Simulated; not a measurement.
# Yb7, r2SCAN: a self-consistent calculation at fixed positions

Program: an electronic-structure code (development build), plane waves with its own PAW datasets. The system is an isolated atom, molecule or cluster in a periodic box.

## Input

Lengths are in Å, energies in eV and positions fractional. Keys for the starting density, mixing and convergence are left out.

```yaml
crystal:
  lattice:
    - [14.443718, 0.0, 0.0]
    - [0.0, 14.443718, 0.0]
    - [0.0, 0.0, 14.443718]
  atoms:
    - { symbol: Yb, position: [0.5, 0.5, 0.5] }
    - { symbol: Yb, position: [0.377948586, 0.622051414, 0.377948586] }
    - { symbol: Yb, position: [0.622051414, 0.377948586, 0.377948586] }
    - { symbol: Yb, position: [0.622051414, 0.622051414, 0.622051414] }
    - { symbol: Yb, position: [0.377948586, 0.377948586, 0.622051414] }
    - { symbol: Yb, position: [0.5, 0.744102829, 0.255897171] }
    - { symbol: Yb, position: [0.744102829, 0.255897171, 0.5] }
kpoints:
  mp_grid: { grid: [1, 1, 1], shift: [0.0, 0.0, 0.0] }
magnetization:
  spin_polarized: false
scf:
  occupations: { method: fermi_dirac }
  lower_state_search: standard
hamiltonian:
  pseudopotentials: { kind: paw }
  xc: r2scan
basis:
  ecutwfc: 500
```

## Result

- Free energy: -96626.2795 eV per cell, -13803.7542 eV per atom (its zero depends on the PAW datasets)
- Energy extrapolated to zero smearing: -96626.0454 eV per cell
- Valence electrons: 168
- k-points at the start of the run: 1
- Spin: not polarised

Electrons near each atom are the smooth valence density's integral over a sphere (radii in Å: Yb 1.40). The spheres may overlap, only waves up to 11 Å⁻¹ are summed, and the values aren't ionic charges.

| Atom | Electrons |
|---|---|
| Yb 1 | 22.14 |
| Yb 2 | 22.03 |
| Yb 3 | 22.03 |
| Yb 4 | 21.98 |
| Yb 5 | 21.97 |
| Yb 6 | 21.98 |
| Yb 7 | 21.98 |

Long-wave Fourier components of the smooth valence density, as its integral over the cell times exp(-iG·r), in electrons:

| h k l | d, Å | Re | Im |
|---|---|---|---|
| 0 0 1 | 14.444 | -115 | -23.4 |
| 0 1 0 | 14.444 | -92.9 | 0.02 |
| 1 0 0 | 14.444 | -115 | 23.4 |
| 0 1 1 | 10.213 | 94.5 | 22.9 |
| 0 1 -1 | 10.213 | 48.6 | 21.2 |
| 1 0 1 | 10.213 | 72.5 | -0.02 |
| 1 0 -1 | 10.213 | 72.4 | -45.8 |
| 1 1 0 | 10.213 | 94.6 | -23.0 |
| 1 -1 0 | 10.213 | 48.7 | 21.2 |
| 1 1 1 | 8.339 | -101 | -29.8 |
| 1 1 -1 | 8.339 | -56.3 | 31.6 |
| 1 -1 1 | 8.339 | -11.3 | 29.8 |
| 1 -1 -1 | 8.339 | -56.3 | -28.1 |
| 0 0 2 | 7.222 | 25.7 | 1.77 |

This state isn't known to be the ground state.
